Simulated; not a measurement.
# Ba16O16, PBEsol +U: a self-consistent calculation at fixed positions

Program: an electronic-structure code (development build), plane waves with its own PAW datasets. The cell is a crystal's, with a point defect. It was generated, and needn't be a real material.

## Input

Lengths are in Å, energies in eV and positions fractional. Keys for the starting density, mixing and convergence are left out.

```yaml
crystal:
  lattice:
    - [-5.55415939, 5.55415939, 5.55415939]
    - [5.55415939, -5.55415939, 5.55415939]
    - [5.55415939, 5.55415939, -5.55415939]
  atoms:
    - { symbol: Ba, position: [0.990929603, 0.990929603, 0.0] }
    - { symbol: Ba, position: [0.990929603, 0.25, 0.740929603] }
    - { symbol: Ba, position: [0.0, 0.5, 0.5] }
    - { symbol: Ba, position: [0.0, 0.75, 0.25] }
    - { symbol: Ba, position: [0.25, 0.990929603, 0.740929603] }
    - { symbol: Ba, position: [0.25, 0.25, 0.5] }
    - { symbol: Ba, position: [0.25, 0.509070397, 0.259070397] }
    - { symbol: Ba, position: [0.25, 0.75, 0.0] }
    - { symbol: Ba, position: [0.5, 0.0, 0.5] }
    - { symbol: Ba, position: [0.509070397, 0.25, 0.259070397] }
    - { symbol: Ba, position: [0.509070397, 0.509070397, 0.0] }
    - { symbol: Ba, position: [0.5, 0.75, 0.75] }
    - { symbol: Ba, position: [0.75, 0.0, 0.25] }
    - { symbol: Ba, position: [0.75, 0.25, 0.0] }
    - { symbol: Ba, position: [0.75, 0.5, 0.75] }
    - { symbol: Ba, position: [0.75, 0.75, 0.5] }
    - { symbol: O, position: [0.5, 0.5, 0.5] }
    - { symbol: O, position: [0.5, 0.75, 0.25] }
    - { symbol: O, position: [0.5, 0.0, 0.0] }
    - { symbol: O, position: [0.5, 0.25, 0.75] }
    - { symbol: O, position: [0.75, 0.5, 0.25] }
    - { symbol: O, position: [0.75, 0.75, 0.0] }
    - { symbol: O, position: [0.75, 0.0, 0.75] }
    - { symbol: O, position: [0.75, 0.25, 0.5] }
    - { symbol: O, position: [0.0, 0.5, 0.0] }
    - { symbol: O, position: [0.0, 0.75, 0.75] }
    - { symbol: O, position: [0.0, 0.0, 0.5] }
    - { symbol: O, position: [0.0, 0.25, 0.25] }
    - { symbol: O, position: [0.25, 0.5, 0.75] }
    - { symbol: O, position: [0.25, 0.75, 0.5] }
    - { symbol: O, position: [0.25, 0.0, 0.25] }
    - { symbol: O, position: [0.25, 0.25, 0.0] }
kpoints:
  mp_grid: { grid: [3, 3, 3], shift: [0.5, 0.5, 0.5] }
magnetization:
  spin_polarized: true
  initial_magnetization: 1.0
scf:
  occupations: { method: fermi_dirac, width: 0.0297 }
hamiltonian:
  pseudopotentials: { kind: paw }
  xc: pbesol
  hubbard:
    projectors: all-electron-ortho-atomic
    sites: [{ species: O, l: p, u_eff: 6.66 }]
basis:
  ecutwfc: 420
total_charge: 1
```

## Result

- Free energy: -102799.6171 eV per cell, -3212.4880 eV per atom (its zero depends on the PAW datasets)
- Energy extrapolated to zero smearing: -102799.6171 eV per cell
- Valence electrons: 255
- k-points at the start of the run: 14 (the crystal's symmetry wasn't imposed)
- Spin: collinear

Electrons near each atom are the smooth valence density's integral over a sphere (radii in Å: Ba 1.40, O 0.95). The spheres may overlap, only waves up to 11 Å⁻¹ are summed, and the values aren't ionic charges. The spin moments are the program's own, from other spheres that don't overlap.

| Atom | Electrons | Spin moment, μB |
|---|---|---|
| Ba 1 | 7.37 | 0.00 |
| Ba 2 | 7.37 | 0.00 |
| Ba 3 | 7.37 | 0.00 |
| Ba 4 | 7.37 | 0.00 |
| Ba 5 | 7.37 | 0.00 |
| Ba 6 | 7.37 | 0.00 |
| Ba 7 | 7.37 | 0.00 |
| Ba 8 | 7.37 | 0.00 |
| Ba 9 | 7.37 | 0.00 |
| Ba 10 | 7.37 | 0.00 |
| Ba 11 | 7.37 | 0.00 |
| Ba 12 | 7.37 | 0.00 |
| Ba 13 | 7.37 | 0.00 |
| Ba 14 | 7.37 | 0.00 |
| Ba 15 | 7.37 | 0.00 |
| Ba 16 | 7.37 | 0.00 |
| O 17 | 5.64 | 0.00 |
| O 18 | 5.64 | 0.00 |
| O 19 | 5.64 | 0.00 |
| O 20 | 5.64 | 0.00 |
| O 21 | 5.64 | 0.00 |
| O 22 | 5.66 | 0.01 |
| O 23 | 5.64 | 0.00 |
| O 24 | 5.66 | 0.01 |
| O 25 | 5.64 | 0.00 |
| O 26 | 5.64 | 0.00 |
| O 27 | 5.64 | 0.00 |
| O 28 | 5.64 | 0.00 |
| O 29 | 5.64 | 0.00 |
| O 30 | 5.66 | 0.01 |
| O 31 | 5.64 | 0.00 |
| O 32 | 5.42 | 0.92 |

Long-wave Fourier components of the smooth valence density, as its integral over the cell times exp(-iG·r), in electrons:

| h k l | d, Å | Re | Im |
|---|---|---|---|
| 0 0 1 | 7.855 | -2.12 | 0.00 |
| 0 1 0 | 7.855 | 0.00 | 2.14 |
| 0 1 -1 | 7.855 | 0.00 | 2.12 |
| 1 0 0 | 7.855 | 0.00 | 2.14 |
| 1 0 -1 | 7.855 | 0.00 | 2.12 |
| 1 -1 0 | 7.855 | -2.14 | 0.00 |
| 1 1 -1 | 5.554 | 0.39 | 0.00 |
| 1 -1 1 | 5.554 | -0.39 | 0.00 |
| 1 -1 -1 | 5.554 | -0.39 | 0.00 |
| 0 1 1 | 4.535 | 0.00 | 1.59 |
| 0 1 -2 | 4.535 | 0.00 | 1.50 |
| 0 2 -1 | 4.535 | 1.59 | 0.00 |
| 1 0 1 | 4.535 | 0.00 | 1.59 |
| 1 0 -2 | 4.535 | 0.00 | 1.50 |

This state isn't known to be the ground state.
